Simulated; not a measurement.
# Hg, a composed functional: a self-consistent calculation at fixed positions

Program: an electronic-structure code (development build), plane waves with its own PAW datasets. The cell is a known structure type with other elements put in, at an estimated volume. It was generated, and needn't be a real material.

## Input

Lengths are in Å, energies in eV and positions fractional. Keys for the starting density, mixing and convergence are left out.

```yaml
crystal:
  lattice:
    - [0.0, 2.299898, 2.299898]
    - [0.0, -2.299898, 2.299898]
    - [2.299917, 2.299898, 0.0]
  atoms:
    - { symbol: Hg, position: [0.0, 0.0, 0.0] }
kpoints:
  mp_grid: { grid: [7, 7, 8], shift: [0.5, 0.5, 0.0] }
magnetization:
  spin_polarized: false
scf:
  occupations: { method: methfessel_paxton, width: 0.0384 }
  lower_state_search: "off"
hamiltonian:
  pseudopotentials: { kind: paw }
  xc: { exchange: { b88: 0.72, pbe: 0.28 }, correlation: lyp }
basis:
  ecutwfc: 420
```

## Result

- Free energy: -13828.9878 eV per cell, -13828.9878 eV per atom (its zero depends on the PAW datasets)
- Energy extrapolated to zero smearing: -13828.9878 eV per cell
- Valence electrons: 20
- k-points at the start of the run: 116
- Spin: not polarised

Electrons near each atom are the smooth valence density's integral over a sphere (radii in Å: Hg 1.40). The spheres may overlap, only waves up to 11 Å⁻¹ are summed, and the values aren't ionic charges.

| Atom | Electrons |
|---|---|
| Hg 1 | 18.55 |

Long-wave Fourier components of the smooth valence density, as its integral over the cell times exp(-iG·r), in electrons:

| h k l | d, Å | Re | Im |
|---|---|---|---|
| 1 0 0 | 2.656 | 11.2 | 0.00 |
| 0 1 -1 | 2.656 | 11.2 | 0.00 |
| 1 0 1 | 2.656 | 11.2 | 0.00 |
| 0 1 0 | 2.656 | 11.2 | 0.00 |
| 0 0 1 | 2.300 | 9.49 | 0.00 |
| 1 1 0 | 2.300 | 9.49 | 0.00 |
| 1 -1 1 | 2.300 | 9.49 | 0.00 |
| 1 1 -1 | 1.626 | 5.24 | 0.00 |
| 1 -1 2 | 1.626 | 5.24 | 0.00 |
| 1 1 1 | 1.626 | 5.24 | 0.00 |
| 1 -1 0 | 1.626 | 5.24 | 0.00 |
| 2 0 1 | 1.626 | 5.24 | 0.00 |
| 0 2 -1 | 1.626 | 5.24 | 0.00 |
| 0 1 -2 | 1.387 | 3.44 | 0.00 |

This state isn't known to be the ground state.
